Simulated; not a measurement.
# O3Br, PBE: a self-consistent calculation at fixed positions

Program: an electronic-structure code (development build), plane waves with its own PAW datasets. The system is an isolated atom, molecule or cluster in a periodic box.

## Input

Lengths are in Å, energies in eV and positions fractional. Keys for the starting density, mixing and convergence are left out.

```yaml
crystal:
  lattice:
    - [9.647499, 0.0, 0.0]
    - [0.0, 11.265538, 0.0]
    - [0.0, 0.0, 11.521257]
  atoms:
    - { symbol: O, position: [0.517743067, 0.383406946, 0.435668154] }
    - { symbol: Br, position: [0.376471393, 0.470757212, 0.591659041] }
    - { symbol: O, position: [0.627700979, 0.318826718, 0.311750214] }
    - { symbol: O, position: [0.372299021, 0.681173282, 0.688249786] }
kpoints:
  mp_grid: { grid: [1, 1, 1], shift: [0.0, 0.0, 0.0] }
magnetization:
  spin_polarized: false
scf:
  occupations: { method: fermi_dirac }
  lower_state_search: "off"
hamiltonian:
  pseudopotentials: { kind: paw }
  xc: pbe
basis:
  ecutwfc: 420
```

## Result

- Free energy: -4468.6780 eV per cell, -1117.1695 eV per atom (its zero depends on the PAW datasets)
- Energy extrapolated to zero smearing: -4468.4393 eV per cell
- Valence electrons: 25
- k-points at the start of the run: 1
- Spin: not polarised

Electrons near each atom are the smooth valence density's integral over a sphere (radii in Å: O 0.95, Br 1.40). The spheres may overlap, only waves up to 11 Å⁻¹ are summed, and the values aren't ionic charges.

| Atom | Electrons |
|---|---|
| O 1 | 5.08 |
| Br 2 | 5.59 |
| O 3 | 5.04 |
| O 4 | 5.05 |

Long-wave Fourier components of the smooth valence density, as its integral over the cell times exp(-iG·r), in electrons:

| h k l | d, Å | Re | Im |
|---|---|---|---|
| 0 0 1 | 11.521 | -15.2 | 1.19 |
| 0 1 0 | 11.265 | -15.6 | -5.02 |
| 1 0 0 | 9.648 | -18.3 | -3.72 |
| 0 1 1 | 8.055 | 0.09 | 2.86 |
| 0 1 -1 | 8.055 | 21.2 | 5.95 |
| 1 0 1 | 7.397 | 21.7 | 2.77 |
| 1 0 -1 | 7.397 | 1.66 | 2.88 |
| 1 1 0 | 7.328 | 18.7 | 8.03 |
| 1 -1 0 | 7.328 | 4.48 | -0.95 |
| 1 1 1 | 6.183 | -8.53 | -6.67 |
| 1 1 -1 | 6.183 | -12.9 | -6.66 |
| 1 -1 1 | 6.183 | -18.5 | 2.22 |
| 1 -1 -1 | 6.183 | 7.22 | 0.24 |
| 0 0 2 | 5.761 | -1.87 | -0.87 |

This state isn't known to be the ground state.
